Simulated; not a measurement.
# Ru2In6, LDA: a self-consistent calculation at fixed positions

Program: an electronic-structure code (development build), plane waves with its own PAW datasets. The cell is a known structure type with other elements put in, then strained and with its atoms displaced. It was generated, and needn't be a real material.

## Input

Lengths are in Å, energies in eV and positions fractional. Keys for the starting density, mixing and convergence are left out.

```yaml
crystal:
  lattice:
    - [5.625954, -0.018654, 0.001172]
    - [-0.018654, 5.731946, 0.004227]
    - [0.001172, 0.004227, 5.541]
  atoms:
    - { symbol: Ru, position: [0.009419, 0.962033, 0.932854] }
    - { symbol: Ru, position: [0.487159, 0.523914, 0.464896] }
    - { symbol: In, position: [0.21971, 0.005996, 0.504749] }
    - { symbol: In, position: [0.474776, 0.762766, 0.975008] }
    - { symbol: In, position: [0.754369, 0.030482, 0.430803] }
    - { symbol: In, position: [0.492289, 0.262491, 0.960753] }
    - { symbol: In, position: [0.021748, 0.466503, 0.690709] }
    - { symbol: In, position: [0.026537, 0.469453, 0.24307] }
kpoints:
  mp_grid: { grid: [3, 3, 3], shift: [0.0, 0.0, 0.5] }
magnetization:
  spin_polarized: false
scf:
  occupations: { method: fermi_dirac }
  lower_state_search: "off"
hamiltonian:
  pseudopotentials: { kind: paw }
  xc: lda
basis:
  ecutwfc: 420
```

## Result

- Free energy: -44256.0831 eV per cell, -5532.0104 eV per atom (its zero depends on the PAW datasets)
- Energy extrapolated to zero smearing: -44255.9926 eV per cell
- Valence electrons: 110
- k-points at the start of the run: 14
- Spin: not polarised

Electrons near each atom are the smooth valence density's integral over a sphere (radii in Å: Ru 1.40, In 1.40). The spheres may overlap, only waves up to 11 Å⁻¹ are summed, and the values aren't ionic charges.

| Atom | Electrons |
|---|---|
| Ru 1 | 14.83 |
| Ru 2 | 14.80 |
| In 3 | 11.56 |
| In 4 | 11.46 |
| In 5 | 11.47 |
| In 6 | 11.43 |
| In 7 | 11.56 |
| In 8 | 11.55 |

Long-wave Fourier components of the smooth valence density, as its integral over the cell times exp(-iG·r), in electrons:

| h k l | d, Å | Re | Im |
|---|---|---|---|
| 0 1 0 | 5.732 | 0.02 | -1.49 |
| 1 0 0 | 5.626 | 2.25 | -7.26 |
| 0 0 1 | 5.541 | -3.77 | 2.00 |
| 1 -1 0 | 4.028 | 5.16 | 5.59 |
| 1 1 0 | 4.002 | 9.53 | 0.28 |
| 0 1 1 | 3.987 | 6.81 | 7.96 |
| 0 1 -1 | 3.981 | 8.12 | -0.78 |
| 1 0 1 | 3.949 | 3.67 | 2.66 |
| 1 0 -1 | 3.947 | -4.73 | -3.65 |
| 1 -1 -1 | 3.259 | -6.28 | -8.30 |
| 1 -1 1 | 3.257 | 6.49 | -2.48 |
| 1 1 1 | 3.246 | 2.14 | 5.16 |
| 1 1 -1 | 3.242 | -2.45 | 1.28 |
| 0 2 0 | 2.866 | 30.0 | 6.22 |

This state isn't known to be the ground state.
